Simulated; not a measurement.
# B4W4Co4, PBE: a self-consistent calculation at fixed positions

Program: an electronic-structure code (development build), plane waves with its own PAW datasets. The cell matches entry 1511056 of the Crystallography Open Database, at 1.046 times its volume per atom.

## Input

Lengths are in Å, energies in eV and positions fractional. Keys for the starting density, mixing and convergence are left out.

```yaml
crystal:
  lattice:
    - [5.831453, 0.0, 0.0]
    - [0.0, 3.2512, 0.0]
    - [0.0, 0.0, 6.752101]
  atoms:
    - { symbol: B, position: [0.765, 0.25, 0.623] }
    - { symbol: B, position: [0.735, 0.75, 0.123] }
    - { symbol: B, position: [0.265, 0.25, 0.877] }
    - { symbol: B, position: [0.235, 0.75, 0.377] }
    - { symbol: W, position: [0.021, 0.25, 0.18] }
    - { symbol: W, position: [0.479, 0.75, 0.68] }
    - { symbol: W, position: [0.521, 0.25, 0.32] }
    - { symbol: W, position: [0.979, 0.75, 0.82] }
    - { symbol: Co, position: [0.142, 0.25, 0.561] }
    - { symbol: Co, position: [0.358, 0.75, 0.061] }
    - { symbol: Co, position: [0.642, 0.25, 0.939] }
    - { symbol: Co, position: [0.858, 0.75, 0.439] }
kpoints:
  mp_grid: { grid: [3, 6, 3], shift: [0.5, 0.0, 0.5] }
magnetization:
  spin_polarized: false
scf:
  occupations: { method: fermi_dirac }
  lower_state_search: "off"
hamiltonian:
  pseudopotentials: { kind: paw }
  xc: pbe
basis:
  ecutwfc: 420
```

## Result

- Free energy: -62672.5586 eV per cell, -5222.7132 eV per atom (its zero depends on the PAW datasets)
- Energy extrapolated to zero smearing: -62672.4783 eV per cell
- Valence electrons: 136
- k-points at the start of the run: 16
- Spin: not polarised

Electrons near each atom are the smooth valence density's integral over a sphere (radii in Å: B 1.15, W 1.40, Co 1.39). The spheres may overlap, only waves up to 11 Å⁻¹ are summed, and the values aren't ionic charges.

| Atom | Electrons |
|---|---|
| B 1 | 3.11 |
| B 2 | 3.11 |
| B 3 | 3.11 |
| B 4 | 3.11 |
| W 5 | 12.61 |
| W 6 | 12.61 |
| W 7 | 12.61 |
| W 8 | 12.61 |
| Co 9 | 17.52 |
| Co 10 | 17.52 |
| Co 11 | 17.52 |
| Co 12 | 17.52 |

Long-wave Fourier components of the smooth valence density, as its integral over the cell times exp(-iG·r), in electrons:

| h k l | d, Å | Re | Im |
|---|---|---|---|
| 1 0 1 | 4.413 | -17.5 | 0.00 |
| 1 0 -1 | 4.413 | -17.5 | 0.00 |
| 0 0 2 | 3.376 | 17.6 | 0.00 |
| 0 1 1 | 2.929 | -3.32 | 0.00 |
| 0 1 -1 | 2.929 | 3.32 | 0.00 |
| 1 0 2 | 2.922 | -24.5 | 0.00 |
| 1 0 -2 | 2.922 | 24.5 | 0.00 |
| 2 0 0 | 2.916 | 11.5 | 0.00 |
| 2 0 1 | 2.677 | 10.8 | 0.00 |
| 2 0 -1 | 2.677 | -10.8 | 0.00 |
| 1 1 1 | 2.618 | 29.3 | 0.00 |
| 1 1 -1 | 2.618 | 29.3 | 0.00 |
| 1 -1 1 | 2.618 | -29.3 | 0.00 |
| 1 -1 -1 | 2.618 | -29.3 | 0.00 |

This state isn't known to be the ground state.
